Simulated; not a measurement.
# Nd2O2, r2SCAN: a self-consistent calculation at fixed positions

Program: an electronic-structure code (development build), plane waves with its own PAW datasets. The cell is a known structure type with other elements put in, at an estimated volume. It was generated, and needn't be a real material.

## Input

Lengths are in Å, energies in eV and positions fractional. Keys for the starting density, mixing and convergence are left out.

```yaml
crystal:
  lattice:
    - [2.61712843, 2.61712843, 0.0]
    - [-2.61712843, 2.61712843, 0.0]
    - [0.0, 0.0, 5.23425686]
  symmetry: { detect: false, time_reversal: true }
  atoms:
    - { symbol: Nd, position: [0.0, 0.0, 0.0], spin: 4.0 }
    - { symbol: Nd, position: [0.5, 0.5, 0.5], spin: 4.0 }
    - { symbol: O, position: [0.0, 0.0, 0.5] }
    - { symbol: O, position: [0.5, 0.5, 0.0] }
kpoints:
  mp_grid: { grid: [5, 5, 4], shift: [0.0, 0.0, 0.0] }
magnetization:
  spin_polarized: true
scf:
  occupations: { method: fermi_dirac }
hamiltonian:
  pseudopotentials: { kind: paw }
  xc: r2scan
basis:
  ecutwfc: 500
```

## Result

- Free energy: -15834.7512 eV per cell, -3958.6878 eV per atom (its zero depends on the PAW datasets)
- Energy extrapolated to zero smearing: -15834.6875 eV per cell
- Valence electrons: 40
- k-points at the start of the run: 51
- Spin: collinear
- Total spin moment of the cell: about 7.5 μB

Electrons near each atom are the smooth valence density's integral over a sphere (radii in Å: Nd 1.40, O 0.95). The spheres may overlap, only waves up to 11 Å⁻¹ are summed, and the values aren't ionic charges. The spin moments are the program's own, from other spheres that don't overlap.

| Atom | Electrons | Spin moment, μB |
|---|---|---|
| Nd 1 | 11.61 | 3.42 |
| Nd 2 | 11.61 | 3.42 |
| O 3 | 5.63 | -0.05 |
| O 4 | 5.63 | -0.05 |

Long-wave Fourier components of the smooth valence density, as its integral over the cell times exp(-iG·r), in electrons:

| h k l | d, Å | Re | Im |
|---|---|---|---|
| 0 1 0 | 3.701 | -0.02 | 0.00 |
| 1 0 0 | 3.701 | 0.02 | 0.00 |
| 0 1 1 | 3.022 | 4.30 | 0.00 |
| 0 1 -1 | 3.022 | 4.30 | 0.00 |
| 1 0 1 | 3.022 | 4.30 | 0.00 |
| 1 0 -1 | 3.022 | 4.30 | 0.00 |
| 0 0 2 | 2.617 | 19.3 | 0.00 |
| 1 1 0 | 2.617 | 19.3 | 0.00 |
| 1 -1 0 | 2.617 | 19.3 | 0.00 |
| 0 1 -2 | 2.137 | 0.03 | 0.00 |
| 1 0 -2 | 2.137 | -0.03 | 0.00 |
| 0 2 0 | 1.851 | 10.5 | 0.00 |
| 1 1 2 | 1.851 | 10.5 | 0.00 |
| 1 1 -2 | 1.851 | 10.5 | 0.00 |

This state isn't known to be the ground state. An open f shell has many self-consistent states, and a run often ends in a higher one.
